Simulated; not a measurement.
# TmRb3F6, a composed functional: a self-consistent calculation at fixed positions

Program: an electronic-structure code (development build), plane waves with its own PAW datasets. The cell is a known structure type with other elements put in, then strained and with its atoms displaced. It was generated, and needn't be a real material.

## Input

Lengths are in Å, energies in eV and positions fractional. Keys for the starting density, mixing and convergence are left out.

```yaml
crystal:
  lattice:
    - [0.171641, 6.984896, 0.198419]
    - [7.081799, 0.171641, -0.042277]
    - [3.656725, 3.437446, -4.841579]
  atoms:
    - { symbol: Tm, position: [0.998136, 0.999047, 0.00735] }
    - { symbol: Rb, position: [0.503528, 0.506913, 0.99154] }
    - { symbol: F, position: [0.997662, 0.295926, 0.982338] }
    - { symbol: F, position: [0.293997, 0.016813, 0.994783] }
    - { symbol: F, position: [0.997557, 0.710411, 0.989259] }
    - { symbol: F, position: [0.696007, 0.001937, 0.012229] }
    - { symbol: F, position: [0.199113, 0.202969, 0.598261] }
    - { symbol: F, position: [0.798858, 0.781844, 0.405707] }
    - { symbol: Rb, position: [0.744011, 0.258409, 0.503402] }
    - { symbol: Rb, position: [0.225625, 0.746711, 0.501427] }
kpoints:
  mp_grid: { grid: [3, 3, 4], shift: [0.5, 0.5, 0.5] }
magnetization:
  spin_polarized: false
scf:
  occupations: { method: fermi_dirac }
  lower_state_search: "off"
hamiltonian:
  pseudopotentials: { kind: paw }
  xc: { exchange: { b88: 0.19, slater: 0.81 }, correlation: lda }
basis:
  ecutwfc: 420
```

## Result

- Free energy: -27149.9995 eV per cell, -2715.0000 eV per atom (its zero depends on the PAW datasets)
- Energy extrapolated to zero smearing: -27149.7283 eV per cell
- Valence electrons: 92
- k-points at the start of the run: 18
- Spin: not polarised

Electrons near each atom are the smooth valence density's integral over a sphere (radii in Å: Tm 1.40, Rb 1.40, F 0.96). The spheres may overlap, only waves up to 11 Å⁻¹ are summed, and the values aren't ionic charges.

| Atom | Electrons |
|---|---|
| Tm 1 | 21.63 |
| Rb 2 | 7.42 |
| F 3 | 6.72 |
| F 4 | 6.72 |
| F 5 | 6.70 |
| F 6 | 6.70 |
| F 7 | 6.72 |
| F 8 | 6.74 |
| Rb 9 | 7.44 |
| Rb 10 | 7.44 |

Long-wave Fourier components of the smooth valence density, as its integral over the cell times exp(-iG·r), in electrons:

| h k l | d, Å | Re | Im |
|---|---|---|---|
| 1 0 0 | 5.846 | 27.6 | 0.56 |
| 0 1 1 | 5.781 | 28.7 | -2.04 |
| 0 1 0 | 5.703 | 25.8 | -0.14 |
| 1 0 1 | 5.537 | 26.1 | 0.45 |
| 1 1 1 | 5.092 | 18.9 | -0.96 |
| 0 0 1 | 4.913 | 28.3 | 0.67 |
| 1 -1 0 | 4.847 | 18.9 | -2.16 |
| 1 1 0 | 3.593 | 14.6 | 0.36 |
| 1 -1 -1 | 3.540 | 15.9 | 2.00 |
| 0 2 1 | 3.538 | 45.5 | -2.43 |
| 2 0 1 | 3.485 | 45.4 | 2.39 |
| 1 1 2 | 3.481 | 16.5 | -1.09 |
| 1 -1 1 | 3.368 | 15.1 | 0.57 |
| 2 1 1 | 3.075 | 1.18 | -0.30 |

This state isn't known to be the ground state.
